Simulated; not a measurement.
# Cd2Pd6O8, r2SCAN: a self-consistent calculation at fixed positions

Program: an electronic-structure code (development build), plane waves with its own PAW datasets. The cell is a slab in vacuum. It was generated, and needn't be a real material.

## Input

Lengths are in Å, energies in eV and positions fractional. Keys for the starting density, mixing and convergence are left out.

```yaml
crystal:
  lattice:
    - [5.748186, 0.0, 0.0]
    - [-0.047228, -5.739435, 0.0]
    - [0.0, 0.0, 12.976656]
  atoms:
    - { symbol: Cd, position: [0.992275, 0.998664, 0.298388] }
    - { symbol: Cd, position: [0.494292, 0.474319, 0.044787] }
    - { symbol: Pd, position: [0.22405, 0.475467, 0.271799] }
    - { symbol: Pd, position: [0.465971, 0.993613, 0.162832] }
    - { symbol: Pd, position: [0.760797, 0.513535, 0.298694] }
    - { symbol: Pd, position: [0.494399, 0.00757, 0.383164] }
    - { symbol: Pd, position: [0.980184, 0.748607, 0.048128] }
    - { symbol: Pd, position: [0.990615, 0.272034, 0.041469] }
    - { symbol: O, position: [0.239591, 0.234408, 0.394483] }
    - { symbol: O, position: [0.26332, 0.787207, 0.175244] }
    - { symbol: O, position: [0.767272, 0.2393, 0.163664] }
    - { symbol: O, position: [0.739835, 0.73309, 0.38183] }
    - { symbol: O, position: [0.71544, 0.76318, 0.166076] }
    - { symbol: O, position: [0.753002, 0.245094, 0.380096] }
    - { symbol: O, position: [0.259656, 0.782566, 0.392115] }
    - { symbol: O, position: [0.267646, 0.251423, 0.167293] }
kpoints:
  mp_grid: { grid: [3, 3, 1], shift: [0.0, 0.5, 0.0] }
magnetization:
  spin_polarized: false
scf:
  occupations: { method: fermi_dirac }
  lower_state_search: "off"
hamiltonian:
  pseudopotentials: { kind: paw }
  xc: r2scan
basis:
  ecutwfc: 500
```

## Result

- Free energy: -62977.9238 eV per cell, -3936.1202 eV per atom (its zero depends on the PAW datasets)
- Energy extrapolated to zero smearing: -62977.7193 eV per cell
- Valence electrons: 196
- k-points at the start of the run: 5
- Spin: not polarised

Electrons near each atom are the smooth valence density's integral over a sphere (radii in Å: Cd 1.40, Pd 1.40, O 0.95). The spheres may overlap, only waves up to 11 Å⁻¹ are summed, and the values aren't ionic charges.

| Atom | Electrons |
|---|---|
| Cd 1 | 18.63 |
| Cd 2 | 18.50 |
| Pd 3 | 17.37 |
| Pd 4 | 18.41 |
| Pd 5 | 18.12 |
| Pd 6 | 17.67 |
| Pd 7 | 17.01 |
| Pd 8 | 17.09 |
| O 9 | 5.53 |
| O 10 | 5.82 |
| O 11 | 5.55 |
| O 12 | 5.80 |
| O 13 | 5.60 |
| O 14 | 5.65 |
| O 15 | 5.56 |
| O 16 | 5.74 |

Long-wave Fourier components of the smooth valence density, as its integral over the cell times exp(-iG·r), in electrons:

| h k l | d, Å | Re | Im |
|---|---|---|---|
| 0 0 1 | 12.977 | 28.5 | -130 |
| 0 0 2 | 6.488 | -14.6 | 1.51 |
| 1 0 0 | 5.748 | 2.21 | -0.75 |
| 0 1 0 | 5.739 | 1.28 | -4.01 |
| 1 0 1 | 5.255 | 8.21 | 0.10 |
| 1 0 -1 | 5.255 | 11.8 | -1.85 |
| 0 1 1 | 5.249 | -21.4 | -9.60 |
| 0 1 -1 | 5.249 | -19.2 | 5.20 |
| 0 0 3 | 4.326 | 43.8 | -31.6 |
| 1 0 2 | 4.303 | -5.47 | 6.47 |
| 1 0 -2 | 4.303 | 5.69 | 0.45 |
| 0 1 2 | 4.299 | -9.03 | 5.29 |
| 0 1 -2 | 4.299 | -9.65 | -10.4 |
| 1 -1 0 | 4.078 | 2.78 | -4.73 |

This state isn't known to be the ground state.
